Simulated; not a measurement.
# Sr2V2O6, r2SCAN +U: a self-consistent calculation at fixed positions

Program: an electronic-structure code (development build), plane waves with its own PAW datasets. The cell matches entry 1512119 of the Crystallography Open Database, at 0.976 times its volume per atom.

## Input

Lengths are in Å, energies in eV and positions fractional. Keys for the starting density, mixing and convergence are left out.

```yaml
crystal:
  lattice:
    - [3.80888046, 3.80888046, 0.0]
    - [0.0, 3.80888046, 3.80888046]
    - [3.80888046, 0.0, 3.80888046]
  atoms:
    - { symbol: Sr, position: [0.25, 0.25, 0.25] }
    - { symbol: Sr, position: [0.75, 0.75, 0.75] }
    - { symbol: V, position: [0.0, 0.0, 0.0], spin: 2.0 }
    - { symbol: V, position: [0.5, 0.5, 0.5], spin: 2.0 }
    - { symbol: O, position: [0.25, 0.75, 0.25] }
    - { symbol: O, position: [0.75, 0.25, 0.75] }
    - { symbol: O, position: [0.25, 0.25, 0.75] }
    - { symbol: O, position: [0.75, 0.75, 0.25] }
    - { symbol: O, position: [0.25, 0.75, 0.75] }
    - { symbol: O, position: [0.75, 0.25, 0.25] }
kpoints:
  mp_grid: { grid: [4, 4, 4], shift: [0.0, 0.0, 0.0] }
magnetization:
  spin_polarized: true
scf:
  occupations: { method: cold, width: 0.1857 }
hamiltonian:
  pseudopotentials: { kind: paw }
  xc: r2scan
  hubbard:
    projectors: all-electron-ortho-atomic
    sites: [{ species: V, l: d, u_eff: 4.83 }]
basis:
  ecutwfc: 500
```

## Result

- Free energy: -16362.1695 eV per cell, -1636.2170 eV per atom (its zero depends on the PAW datasets)
- Energy extrapolated to zero smearing: -16362.1695 eV per cell
- Valence electrons: 82
- k-points at the start of the run: 36 (the crystal's symmetry wasn't imposed)
- Spin: collinear
- Total spin moment of the cell: about 2.0 μB

Electrons near each atom are the smooth valence density's integral over a sphere (radii in Å: Sr 1.40, V 1.40, O 0.95). The spheres may overlap, only waves up to 11 Å⁻¹ are summed, and the values aren't ionic charges. The spin moments are the program's own, from other spheres that don't overlap.

| Atom | Electrons | Spin moment, μB |
|---|---|---|
| Sr 1 | 8.10 | 0.00 |
| Sr 2 | 8.10 | 0.00 |
| V 3 | 13.53 | 0.84 |
| V 4 | 13.53 | 0.84 |
| O 5 | 5.83 | -0.03 |
| O 6 | 5.83 | -0.03 |
| O 7 | 5.83 | -0.03 |
| O 8 | 5.83 | -0.03 |
| O 9 | 5.83 | -0.02 |
| O 10 | 5.83 | -0.02 |

Long-wave Fourier components of the smooth valence density, as its integral over the cell times exp(-iG·r), in electrons:

| h k l | d, Å | Re | Im |
|---|---|---|---|
| 0 1 1 | 3.809 | 17.1 | 0.00 |
| 1 0 1 | 3.809 | 17.1 | 0.00 |
| 1 1 0 | 3.809 | 17.1 | 0.00 |
| 0 1 -1 | 2.693 | 14.6 | 0.00 |
| 1 0 -1 | 2.693 | 14.5 | 0.00 |
| 1 1 2 | 2.693 | 14.5 | 0.00 |
| 1 2 1 | 2.693 | 14.6 | 0.00 |
| 1 -1 0 | 2.693 | 14.6 | 0.00 |
| 2 1 1 | 2.693 | 14.5 | 0.00 |
| 1 2 2 | 2.297 | -0.08 | 0.00 |
| 1 -1 -1 | 2.297 | 0.08 | 0.00 |
| 1 0 2 | 2.297 | 0.03 | 0.00 |
| 1 1 -1 | 2.297 | -0.03 | 0.00 |
| 1 2 0 | 2.297 | -0.09 | 0.00 |

This state isn't known to be the ground state.
